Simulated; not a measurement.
# Ni4Th2, PBEsol: a self-consistent calculation at fixed positions

Program: an electronic-structure code (development build), plane waves with its own PAW datasets. The cell is a known structure type with other elements put in, at an estimated volume. It was generated, and needn't be a real material.

## Input

Lengths are in Å, energies in eV and positions fractional. Keys for the starting density, mixing and convergence are left out.

```yaml
crystal:
  lattice:
    - [0.0, 3.73617, 3.73617]
    - [3.73617, 0.0, 3.73617]
    - [3.73617, 3.73617, 0.0]
  atoms:
    - { symbol: Ni, position: [0.625, 0.625, 0.625] }
    - { symbol: Ni, position: [0.125, 0.625, 0.625] }
    - { symbol: Ni, position: [0.625, 0.625, 0.125] }
    - { symbol: Ni, position: [0.625, 0.125, 0.625] }
    - { symbol: Th, position: [0.0, 0.0, 0.0] }
    - { symbol: Th, position: [0.25, 0.25, 0.25] }
kpoints:
  mp_grid: { grid: [4, 4, 4], shift: [0.0, 0.0, 0.0] }
magnetization:
  spin_polarized: false
scf:
  occupations: { method: gaussian, width: 0.2508 }
  lower_state_search: "off"
hamiltonian:
  pseudopotentials: { kind: paw }
  xc: pbesol
basis:
  ecutwfc: 420
```

## Result

- Free energy: -49334.0194 eV per cell, -8222.3366 eV per atom (its zero depends on the PAW datasets)
- Energy extrapolated to zero smearing: -49333.9191 eV per cell
- Valence electrons: 96
- k-points at the start of the run: 8
- Spin: not polarised

Electrons near each atom are the smooth valence density's integral over a sphere (radii in Å: Ni 1.38, Th 1.40). The spheres may overlap, only waves up to 11 Å⁻¹ are summed, and the values aren't ionic charges.

| Atom | Electrons |
|---|---|
| Ni 1 | 17.63 |
| Ni 2 | 17.63 |
| Ni 3 | 17.63 |
| Ni 4 | 17.63 |
| Th 5 | 8.84 |
| Th 6 | 8.84 |

Long-wave Fourier components of the smooth valence density, as the integral over the cell of the density times exp(-iG·r), in electrons:

| h k l | d, Å | Re | Im |
|---|---|---|---|
| 0 0 1 | 4.314 | -15.4 | 15.4 |
| 0 1 0 | 4.314 | -15.4 | 15.4 |
| 1 0 0 | 4.314 | -15.4 | 15.4 |
| 1 1 1 | 4.314 | -15.4 | -15.4 |
| 1 2 1 | 2.642 | 5.58 | 0.00 |
| 2 1 1 | 2.642 | 5.58 | 0.00 |
| 0 1 -1 | 2.642 | 5.58 | 0.00 |
| 1 0 -1 | 2.642 | 5.58 | 0.00 |
| 1 1 2 | 2.642 | 5.58 | 0.00 |
| 1 -1 0 | 2.642 | 5.58 | 0.00 |
| 0 1 2 | 2.253 | 17.9 | 17.9 |
| 0 2 1 | 2.253 | 17.9 | 17.9 |
| 1 0 2 | 2.253 | 17.9 | 17.9 |
| 1 1 -1 | 2.253 | 17.9 | -17.9 |

This state isn't known to be the ground state. Spin polarisation was switched off, and a magnetic state may lie much lower.
